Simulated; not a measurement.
# W2O8Cd2Li2Te, r2SCAN: a self-consistent calculation at fixed positions

Program: an electronic-structure code (development build), plane waves with its own PAW datasets. The cell is a stack of two films. It was generated, and needn't be a real material.

## Input

Lengths are in Å, energies in eV and positions fractional. Keys for the starting density, mixing and convergence are left out.

```yaml
crystal:
  lattice:
    - [4.951232, -1.0e-05, -0.013335]
    - [-0.066817, 5.975658, 0.020465]
    - [-0.023467, 0.029599, 8.716208]
  atoms:
    - { symbol: W, position: [0.832747, 0.13952, 0.429747] }
    - { symbol: W, position: [0.841704, 0.635552, 0.201385] }
    - { symbol: O, position: [0.049487, 0.332534, 0.259603] }
    - { symbol: O, position: [0.642347, 0.938326, 0.256928] }
    - { symbol: O, position: [0.642304, 0.435006, 0.37755] }
    - { symbol: O, position: [0.050529, 0.826113, 0.376366] }
    - { symbol: O, position: [0.07388, 0.284073, 0.551356] }
    - { symbol: O, position: [0.598466, 0.001347, 0.555824] }
    - { symbol: O, position: [0.598022, 0.502692, 0.084872] }
    - { symbol: O, position: [0.092326, 0.774132, 0.080419] }
    - { symbol: Cd, position: [0.339483, 0.632615, 0.512912] }
    - { symbol: Cd, position: [0.338676, 0.130864, 0.128838] }
    - { symbol: Li, position: [0.484182, 0.082362, 0.807497] }
    - { symbol: Li, position: [0.490392, 0.584704, 0.807127] }
    - { symbol: Te, position: [0.994647, 0.833911, 0.807033] }
kpoints:
  mp_grid: { grid: [4, 3, 2], shift: [0.0, 0.5, 0.5] }
magnetization:
  spin_polarized: false
scf:
  occupations: { method: fermi_dirac }
  lower_state_search: "off"
hamiltonian:
  pseudopotentials: { kind: paw }
  xc: r2scan
basis:
  ecutwfc: 500
```

## Result

- Free energy: -49284.5645 eV per cell, -3285.6376 eV per atom (its zero depends on the PAW datasets)
- Energy extrapolated to zero smearing: -49284.5035 eV per cell
- Valence electrons: 138
- k-points at the start of the run: 12
- Spin: not polarised

Electrons near each atom are the smooth valence density's integral over a sphere (radii in Å: W 1.40, O 0.95, Cd 1.40, Li 1.40, Te 1.40). The spheres may overlap, only waves up to 11 Å⁻¹ are summed, and the values aren't ionic charges.

| Atom | Electrons |
|---|---|
| W 1 | 13.00 |
| W 2 | 13.04 |
| O 3 | 5.67 |
| O 4 | 5.68 |
| O 5 | 5.69 |
| O 6 | 5.66 |
| O 7 | 5.69 |
| O 8 | 5.72 |
| O 9 | 5.74 |
| O 10 | 5.70 |
| Cd 11 | 18.55 |
| Cd 12 | 18.56 |
| Li 13 | 2.45 |
| Li 14 | 2.44 |
| Te 15 | 14.05 |

Long-wave Fourier components of the smooth valence density, as its integral over the cell times exp(-iG·r), in electrons:

| h k l | d, Å | Re | Im |
|---|---|---|---|
| 0 0 1 | 8.716 | -16.2 | -32.4 |
| 0 1 0 | 5.976 | 6.44 | 12.1 |
| 1 0 0 | 4.951 | 5.60 | -4.82 |
| 0 1 1 | 4.944 | -5.75 | 4.68 |
| 0 1 -1 | 4.913 | 20.0 | -3.13 |
| 0 0 2 | 4.358 | 4.40 | -10.1 |
| 1 0 -1 | 4.315 | -5.45 | -6.39 |
| 1 0 1 | 4.295 | 7.44 | -0.22 |
| 1 -1 0 | 3.833 | 3.94 | -9.43 |
| 1 1 0 | 3.792 | 5.27 | 9.57 |
| 0 1 2 | 3.533 | -15.4 | -2.51 |
| 1 -1 -1 | 3.520 | 25.4 | -43.5 |
| 0 1 -2 | 3.510 | -0.36 | -5.11 |
| 1 -1 1 | 3.498 | 4.23 | -43.2 |

This state isn't known to be the ground state.
